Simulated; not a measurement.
# TiKS2, r2SCAN with spin-orbit coupling: a self-consistent calculation at fixed positions

Program: an electronic-structure code (development build), plane waves with its own PAW datasets. The cell is a known structure type with other elements put in, then strained and with its atoms displaced. It was generated, and needn't be a real material.

## Input

Lengths are in Å, energies in eV and positions fractional. Keys for the starting density, mixing and convergence are left out.

```yaml
crystal:
  lattice:
    - [2.044149, 3.594489, 0.036229]
    - [-2.007057, 3.573074, 0.079939]
    - [-0.088444, -2.272449, 7.118725]
  atoms:
    - { symbol: Ti, position: [0.480611, 0.440394, 0.468599], spin: 1, spin_axis: [-0.01183, -0.30408, 0.95257] }
    - { symbol: K, position: [0.084635, 0.897715, 0.003532] }
    - { symbol: S, position: [0.217037, 0.075471, 0.737466] }
    - { symbol: S, position: [0.718193, 0.856258, 0.299603] }
kpoints:
  mp_grid: { grid: [5, 5, 3], shift: [0.5, 0.0, 0.5] }
magnetization:
  noncollinear: true
  spin_orbit: true
scf:
  occupations: { method: gaussian, width: 0.0538 }
hamiltonian:
  pseudopotentials: { kind: paw_fr }
  xc: r2scan
basis:
  ecutwfc: 500
```

## Result

- Free energy: -5860.5220 eV per cell, -1465.1305 eV per atom (its zero depends on the PAW datasets)
- Energy extrapolated to zero smearing: -5860.5220 eV per cell
- Valence electrons: 33
- k-points at the start of the run: 75
- Spin: spinor wavefunctions
- Total spin moment of the cell: about (0.0, -0.3, 0.9) μB

Electrons near each atom are the smooth valence density's integral over a sphere (radii in Å: Ti 1.40, K 1.40, S 1.32). The spheres may overlap, only waves up to 11 Å⁻¹ are summed, and the values aren't ionic charges. The spin moments are the program's own, under a smooth weight round each atom that overlaps its neighbours', so an atom can show some of a neighbour's spin and they needn't add up to the total.

| Atom | Electrons | Spin moment (x, y, z), μB |
|---|---|---|
| Ti 1 | 10.49 | -0.01, -0.27, 0.86 |
| K 2 | 7.95 | 0.00, 0.00, 0.00 |
| S 3 | 5.23 | 0.00, 0.02, -0.06 |
| S 4 | 5.41 | 0.00, 0.01, -0.03 |

Long-wave Fourier components of the smooth valence density, as the integral over the cell of the density times exp(-iG·r), in electrons:

| h k l | d, Å | Re | Im |
|---|---|---|---|
| 0 0 1 | 7.153 | -4.63 | -1.88 |
| 0 0 2 | 3.577 | 6.98 | 4.32 |
| 1 1 -1 | 3.515 | -5.69 | -3.79 |
| 1 0 0 | 3.494 | -2.95 | -3.86 |
| 0 1 0 | 3.483 | 2.34 | 1.59 |
| 1 1 0 | 3.432 | 8.75 | 2.75 |
| 1 0 -1 | 3.367 | 6.69 | -5.32 |
| 0 1 -1 | 3.302 | 7.34 | 3.26 |
| 0 1 1 | 2.985 | 12.5 | 7.01 |
| 1 0 1 | 2.953 | 16.0 | 0.03 |
| 1 1 -2 | 2.935 | 15.5 | 4.22 |
| 1 1 1 | 2.796 | 3.39 | -2.74 |
| 1 0 -2 | 2.736 | -0.81 | 0.39 |
| 0 1 -2 | 2.672 | -4.92 | 2.11 |

This state isn't known to be the ground state.
